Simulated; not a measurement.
# Ca2Mn2Bi4, PBE: a self-consistent calculation at fixed positions

Program: an electronic-structure code (development build), plane waves with its own PAW datasets. The cell is a known structure type with other elements put in, then strained and with its atoms displaced. It was generated, and needn't be a real material.

## Input

Lengths are in Å, energies in eV and positions fractional. Keys for the starting density, mixing and convergence are left out.

```yaml
crystal:
  lattice:
    - [4.475136, 0.033235, -0.090335]
    - [0.033235, 4.536327, -0.005188]
    - [-0.222426, -0.012774, 10.982426]
  atoms:
    - { symbol: Ca, position: [0.021241, 0.51474, 0.731869] }
    - { symbol: Ca, position: [0.50315, 0.072352, 0.300562] }
    - { symbol: Mn, position: [0.960846, 0.976037, 0.992843] }
    - { symbol: Mn, position: [0.50187, 0.51108, 0.990869] }
    - { symbol: Bi, position: [0.019274, 0.947351, 0.514156] }
    - { symbol: Bi, position: [0.506979, 0.490935, 0.510219] }
    - { symbol: Bi, position: [0.015933, 0.580948, 0.167606] }
    - { symbol: Bi, position: [0.490717, 0.986864, 0.828717] }
kpoints:
  mp_grid: { grid: [4, 4, 2], shift: [0.5, 0.5, 0.0] }
magnetization:
  spin_polarized: false
scf:
  occupations: { method: fermi_dirac }
  lower_state_search: "off"
hamiltonian:
  pseudopotentials: { kind: paw }
  xc: pbe
basis:
  ecutwfc: 420
```

## Result

- Free energy: -61016.0102 eV per cell, -7627.0013 eV per atom (its zero depends on the PAW datasets)
- Energy extrapolated to zero smearing: -61015.7996 eV per cell
- Valence electrons: 110
- k-points at the start of the run: 16
- Spin: not polarised

Electrons near each atom are the smooth valence density's integral over a sphere (radii in Å: Ca 1.40, Mn 1.40, Bi 1.40). The spheres may overlap, only waves up to 11 Å⁻¹ are summed, and the values aren't ionic charges.

| Atom | Electrons |
|---|---|
| Ca 1 | 8.46 |
| Ca 2 | 8.43 |
| Mn 3 | 14.11 |
| Mn 4 | 14.03 |
| Bi 5 | 12.94 |
| Bi 6 | 12.96 |
| Bi 7 | 12.90 |
| Bi 8 | 12.94 |

Long-wave Fourier components of the smooth valence density, as its integral over the cell times exp(-iG·r), in electrons:

| h k l | d, Å | Re | Im |
|---|---|---|---|
| 0 0 1 | 10.976 | 10.5 | 4.24 |
| 0 0 2 | 5.488 | 23.3 | 1.67 |
| 0 1 0 | 4.536 | -0.08 | 9.50 |
| 1 0 0 | 4.472 | -0.52 | -0.21 |
| 1 0 -1 | 4.201 | 0.69 | 7.89 |
| 0 1 -1 | 4.195 | 0.06 | -0.58 |
| 0 1 1 | 4.189 | -0.60 | 8.10 |
| 1 0 1 | 4.084 | 1.95 | -1.41 |
| 0 0 3 | 3.659 | -7.15 | 4.77 |
| 1 0 -2 | 3.537 | -0.09 | 25.3 |
| 0 1 -2 | 3.499 | -5.19 | -14.7 |
| 0 1 2 | 3.493 | 5.24 | 22.4 |
| 1 0 2 | 3.400 | -2.07 | -17.2 |
| 1 1 0 | 3.208 | 11.2 | 12.9 |

This state isn't known to be the ground state.
